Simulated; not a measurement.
# Sr2F2Hg2S4, a composed functional: a self-consistent calculation at fixed positions

Program: an electronic-structure code (development build), plane waves with its own PAW datasets. The cell is a known structure type with other elements put in, then strained and with its atoms displaced. It was generated, and needn't be a real material.

## Input

Lengths are in Å, energies in eV and positions fractional. Keys for the starting density, mixing and convergence are left out.

```yaml
crystal:
  lattice:
    - [3.877286, -0.034518, -0.033451]
    - [-0.034518, 3.936397, 0.01368]
    - [-0.113285, 0.046328, 13.005052]
  atoms:
    - { symbol: Sr, position: [0.242469, 0.28366, 0.092866] }
    - { symbol: Sr, position: [0.722399, 0.757036, 0.878104] }
    - { symbol: F, position: [0.654633, 0.202195, 0.995426] }
    - { symbol: F, position: [0.25681, 0.767942, 0.008631] }
    - { symbol: Hg, position: [0.28896, 0.341308, 0.61319] }
    - { symbol: Hg, position: [0.781534, 0.787444, 0.363617] }
    - { symbol: S, position: [0.241199, 0.161945, 0.357286] }
    - { symbol: S, position: [0.66431, 0.761956, 0.616501] }
    - { symbol: S, position: [0.155458, 0.15703, 0.814384] }
    - { symbol: S, position: [0.804976, 0.76815, 0.185779] }
kpoints:
  mp_grid: { grid: [5, 5, 2], shift: [0.5, 0.0, 0.0] }
magnetization:
  spin_polarized: false
scf:
  occupations: { method: fermi_dirac }
  lower_state_search: "off"
hamiltonian:
  pseudopotentials: { kind: paw }
  xc: { exchange: rpw86, correlation: lyp }
basis:
  ecutwfc: 420
```

## Result

- Free energy: -40229.1981 eV per cell, -4022.9198 eV per atom (its zero depends on the PAW datasets)
- Energy extrapolated to zero smearing: -40229.0906 eV per cell
- Valence electrons: 98
- k-points at the start of the run: 26
- Spin: not polarised

Electrons near each atom are the smooth valence density's integral over a sphere (radii in Å: Sr 1.40, F 0.96, Hg 1.40, S 1.32). The spheres may overlap, only waves up to 11 Å⁻¹ are summed, and the values aren't ionic charges.

| Atom | Electrons |
|---|---|
| Sr 1 | 8.34 |
| Sr 2 | 8.23 |
| F 3 | 6.79 |
| F 4 | 6.78 |
| Hg 5 | 18.65 |
| Hg 6 | 18.70 |
| S 7 | 5.31 |
| S 8 | 5.39 |
| S 9 | 5.40 |
| S 10 | 5.39 |

Long-wave Fourier components of the smooth valence density, as its integral over the cell times exp(-iG·r), in electrons:

| h k l | d, Å | Re | Im |
|---|---|---|---|
| 0 0 1 | 13.003 | -2.14 | -1.47 |
| 0 0 2 | 6.502 | 9.31 | 0.22 |
| 0 0 3 | 4.335 | 26.5 | 4.24 |
| 0 1 0 | 3.936 | 1.68 | 3.41 |
| 1 0 0 | 3.876 | -3.47 | -1.25 |
| 0 1 1 | 3.774 | 18.2 | -7.57 |
| 0 1 -1 | 3.760 | -8.23 | 5.69 |
| 1 0 -1 | 3.732 | -14.1 | 5.66 |
| 1 0 1 | 3.697 | 12.3 | -6.29 |
| 0 1 2 | 3.377 | -24.9 | 9.54 |
| 0 1 -2 | 3.357 | 22.1 | -18.7 |
| 1 0 -2 | 3.355 | 20.8 | -12.8 |
| 1 0 2 | 3.305 | -33.6 | 0.87 |
| 0 0 4 | 3.251 | -28.5 | -13.4 |

This state isn't known to be the ground state.
